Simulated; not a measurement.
# Y7P7, LDA: a self-consistent calculation at fixed positions

Program: an electronic-structure code (development build), plane waves with its own PAW datasets. The cell is a slab in vacuum. It was generated, and needn't be a real material.

## Input

Lengths are in Å, energies in eV and positions fractional. Keys for the starting density, mixing and convergence are left out.

```yaml
crystal:
  lattice:
    - [3.995879, 0.0, 0.0]
    - [2.058214, -3.454975, 0.0]
    - [0.0, 0.0, 38.29944544]
  atoms:
    - { symbol: "Y", position: [0.394127, 0.356599, 0.22193533] }
    - { symbol: "Y", position: [0.023885, 0.144465, 0.30667187] }
    - { symbol: "Y", position: [0.635777, 0.809027, 0.39387327] }
    - { symbol: "Y", position: [0.273281, 0.501591, 0.4769467] }
    - { symbol: "Y", position: [0.92349, 0.085516, 0.56290142] }
    - { symbol: "Y", position: [0.602917, 0.800016, 0.64605088] }
    - { symbol: "Y", position: [0.167916, 0.527773, 0.73243325] }
    - { symbol: P, position: [0.717734, 0.756132, 0.26985364] }
    - { symbol: P, position: [0.339373, 0.471346, 0.34852177] }
    - { symbol: P, position: [0.992849, 0.15808, 0.43343024] }
    - { symbol: P, position: [0.567154, 0.869077, 0.51672916] }
    - { symbol: P, position: [0.267563, 0.526445, 0.60739242] }
    - { symbol: P, position: [0.830389, 0.197012, 0.69095053] }
    - { symbol: P, position: [0.535, 0.867845, 0.77806467] }
kpoints:
  mp_grid: { grid: [5, 5, 1], shift: [0.5, 0.0, 0.0] }
magnetization:
  spin_polarized: false
scf:
  occupations: { method: fermi_dirac }
hamiltonian:
  pseudopotentials: { kind: paw }
  xc: lda
efield:
  axis: 3
  dipole_correction: true
basis:
  ecutwfc: 420
```

## Result

- Free energy: -31317.7262 eV per cell, -2236.9804 eV per atom (its zero depends on the PAW datasets)
- Energy extrapolated to zero smearing: -31317.6082 eV per cell
- Valence electrons: 112
- k-points at the start of the run: 13
- Spin: not polarised

Electrons near each atom are the smooth valence density's integral over a sphere (radii in Å: Y 1.40, P 1.39). The spheres may overlap, only waves up to 11 Å⁻¹ are summed, and the values aren't ionic charges.

| Atom | Electrons |
|---|---|
| Y 1 | 8.75 |
| Y 2 | 9.03 |
| Y 3 | 8.93 |
| Y 4 | 8.95 |
| Y 5 | 8.93 |
| Y 6 | 8.98 |
| Y 7 | 8.91 |
| P 8 | 4.64 |
| P 9 | 4.57 |
| P 10 | 4.66 |
| P 11 | 4.64 |
| P 12 | 4.70 |
| P 13 | 4.59 |
| P 14 | 4.06 |

Long-wave Fourier components of the smooth valence density, as the integral over the cell of the density times exp(-iG·r), in electrons:

| h k l | d, Å | Re | Im |
|---|---|---|---|
| 0 0 1 | 38.299 | -57.0 | -3.44 |
| 0 0 2 | 19.150 | -16.5 | -1.41 |
| 0 0 3 | 12.767 | 12.2 | 2.03 |
| 0 0 4 | 9.575 | 12.7 | 3.18 |
| 0 0 5 | 7.660 | -0.90 | -1.48 |
| 0 0 6 | 6.383 | -8.32 | -1.52 |
| 0 0 7 | 5.471 | -2.75 | -3.33 |
| 0 0 8 | 4.787 | 3.51 | 2.80 |
| 0 0 9 | 4.255 | 2.68 | 6.84 |
| 0 0 10 | 3.830 | 1.79 | -2.63 |
| 1 1 0 | 3.485 | -3.86 | 6.04 |
| 0 0 11 | 3.482 | -2.50 | -17.9 |
| 1 1 1 | 3.471 | -2.27 | -1.51 |
| 1 1 -1 | 3.471 | 0.60 | 1.38 |

This state isn't known to be the ground state.
